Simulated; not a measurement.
# LuH2Fe2As2Ru2, r2SCAN +U: a self-consistent calculation at fixed positions

Program: an electronic-structure code (development build), plane waves with its own PAW datasets. The cell is a stack of two films. It was generated, and needn't be a real material.

## Input

Lengths are in Å, energies in eV and positions fractional. Keys for the starting density, mixing and convergence are left out.

```yaml
crystal:
  lattice:
    - [3.53134, -0.005778, 0.00286]
    - [-0.006158, 3.764127, -0.000254]
    - [0.009477, -0.000791, 11.717141]
  atoms:
    - { symbol: Lu, position: [0.278233, 0.67202, 0.055441] }
    - { symbol: H, position: [0.283898, 0.177533, 0.170765] }
    - { symbol: H, position: [0.766279, 0.662335, 0.174917] }
    - { symbol: Fe, position: [0.723267, 0.870209, 0.671699], spin: 4.0 }
    - { symbol: Fe, position: [0.227946, 0.363815, 0.540364], spin: 4.0 }
    - { symbol: As, position: [0.236458, 0.870051, 0.556127] }
    - { symbol: As, position: [0.770919, 0.364284, 0.671303] }
    - { symbol: Ru, position: [0.222242, 0.865797, 0.81493], spin: 2.0 }
    - { symbol: Ru, position: [0.713698, 0.355779, 0.397002], spin: 2.0 }
kpoints:
  mp_grid: { grid: [5, 5, 2], shift: [0.5, 0.5, 0.5] }
magnetization:
  spin_polarized: true
scf:
  occupations: { method: fermi_dirac }
hamiltonian:
  pseudopotentials: { kind: paw }
  xc: r2scan
  hubbard:
    projectors: all-electron-ortho-atomic
    sites: [{ species: Fe, l: d, u: 1.82, j: 0.98 }]
basis:
  ecutwfc: 500
```

## Result

- Free energy: -45242.9951 eV per cell, -5026.9995 eV per atom (its zero depends on the PAW datasets)
- Energy extrapolated to zero smearing: -45242.9233 eV per cell
- Valence electrons: 121
- k-points at the start of the run: 25
- Spin: collinear
- Total spin moment of the cell: about 7.5 μB

Electrons near each atom are the smooth valence density's integral over a sphere (radii in Å: Lu 1.40, H 0.66, Fe 1.40, As 1.40, Ru 1.40). The spheres may overlap, only waves up to 11 Å⁻¹ are summed, and the values aren't ionic charges. The spin moments are the program's own, from other spheres that don't overlap.

| Atom | Electrons | Spin moment, μB |
|---|---|---|
| Lu 1 | 22.68 | -0.03 |
| H 2 | 0.61 | 0.00 |
| H 3 | 0.62 | 0.00 |
| Fe 4 | 17.99 | 1.38 |
| Fe 5 | 17.82 | 1.45 |
| As 6 | 15.98 | 0.01 |
| As 7 | 15.86 | 0.01 |
| Ru 8 | 14.87 | 1.65 |
| Ru 9 | 14.69 | 2.20 |

Long-wave Fourier components of the smooth valence density, as its integral over the cell times exp(-iG·r), in electrons:

| h k l | d, Å | Re | Im |
|---|---|---|---|
| 0 0 1 | 11.717 | -25.5 | 30.3 |
| 0 0 2 | 5.859 | 17.6 | -31.1 |
| 0 0 3 | 3.906 | 10.3 | -14.7 |
| 0 1 0 | 3.764 | -7.72 | 15.9 |
| 0 1 -1 | 3.584 | 8.68 | 11.4 |
| 0 1 1 | 3.584 | -8.02 | 42.6 |
| 1 0 0 | 3.531 | -1.89 | -18.6 |
| 1 0 1 | 3.383 | -6.32 | -13.7 |
| 1 0 -1 | 3.380 | 1.04 | -22.6 |
| 0 1 -2 | 3.167 | -28.1 | -0.39 |
| 0 1 2 | 3.167 | -1.60 | 4.36 |
| 1 0 2 | 3.027 | -8.79 | -33.2 |
| 1 0 -2 | 3.022 | 5.51 | -33.9 |
| 0 0 4 | 2.929 | -6.95 | -19.2 |

This state isn't known to be the ground state.
